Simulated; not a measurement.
# Th2O2Te2, LDA +U: a self-consistent calculation at fixed positions

Program: an electronic-structure code (development build), plane waves with its own PAW datasets. The cell matches entry 9009187 of the Crystallography Open Database, at 1.020 times its volume per atom.

## Input

Lengths are in Å, energies in eV and positions fractional. Keys for the starting density, mixing and convergence are left out.

```yaml
crystal:
  lattice:
    - [4.145806, 0.0, 0.0]
    - [0.0, 4.145806, 0.0]
    - [0.0, 0.0, 7.599973]
  atoms:
    - { symbol: Th, position: [0.0, 0.5, 0.18] }
    - { symbol: Th, position: [0.5, 0.0, 0.82] }
    - { symbol: O, position: [0.0, 0.0, 0.0] }
    - { symbol: O, position: [0.5, 0.5, 0.0] }
    - { symbol: Te, position: [0.0, 0.5, 0.63] }
    - { symbol: Te, position: [0.5, 0.0, 0.37] }
kpoints:
  mp_grid: { grid: [4, 4, 3], shift: [0.5, 0.5, 0.5] }
magnetization:
  spin_polarized: false
scf:
  occupations: { method: fermi_dirac }
  lower_state_search: "off"
hamiltonian:
  pseudopotentials: { kind: paw }
  xc: lda
  hubbard:
    projectors: all-electron-ortho-atomic
    sites: [{ species: Th, l: f, u_eff: 4.8 }]
basis:
  ecutwfc: 420
```

## Result

- Free energy: -40517.8772 eV per cell, -6752.9795 eV per atom (its zero depends on the PAW datasets)
- Energy extrapolated to zero smearing: -40517.8770 eV per cell
- Valence electrons: 68
- k-points at the start of the run: 6
- Spin: not polarised

Electrons near each atom are the smooth valence density's integral over a sphere (radii in Å: Th 1.40, O 0.95, Te 1.40). The spheres may overlap, only waves up to 11 Å⁻¹ are summed, and the values aren't ionic charges.

| Atom | Electrons |
|---|---|
| Th 1 | 8.40 |
| Th 2 | 8.40 |
| O 3 | 5.67 |
| O 4 | 5.67 |
| Te 5 | 14.29 |
| Te 6 | 14.29 |

Eigenvalues of the Hubbard occupation matrices (for one spin):

- Th 1 5f: 0.02 0.02 0.03 0.03 0.04 0.04 0.05
- Th 2 5f: 0.02 0.02 0.03 0.03 0.04 0.04 0.05

Long-wave Fourier components of the smooth valence density, as its integral over the cell times exp(-iG·r), in electrons:

| h k l | d, Å | Re | Im |
|---|---|---|---|
| 0 0 1 | 7.600 | -0.15 | 0.00 |
| 0 0 2 | 3.800 | 1.49 | 0.00 |
| 0 1 1 | 3.639 | 0.00 | -6.53 |
| 0 1 -1 | 3.639 | 0.00 | 6.53 |
| 1 0 1 | 3.639 | 0.00 | 6.53 |
| 1 0 -1 | 3.639 | 0.00 | -6.53 |
| 1 1 0 | 2.932 | -16.7 | 0.00 |
| 1 -1 0 | 2.932 | -16.7 | 0.00 |
| 0 1 2 | 2.801 | 0.00 | 22.7 |
| 0 1 -2 | 2.801 | 0.00 | -22.7 |
| 1 0 2 | 2.801 | 0.00 | -22.7 |
| 1 0 -2 | 2.801 | 0.00 | 22.7 |
| 1 1 1 | 2.735 | 17.7 | 0.00 |
| 1 1 -1 | 2.735 | 17.7 | 0.00 |

This state isn't known to be the ground state.
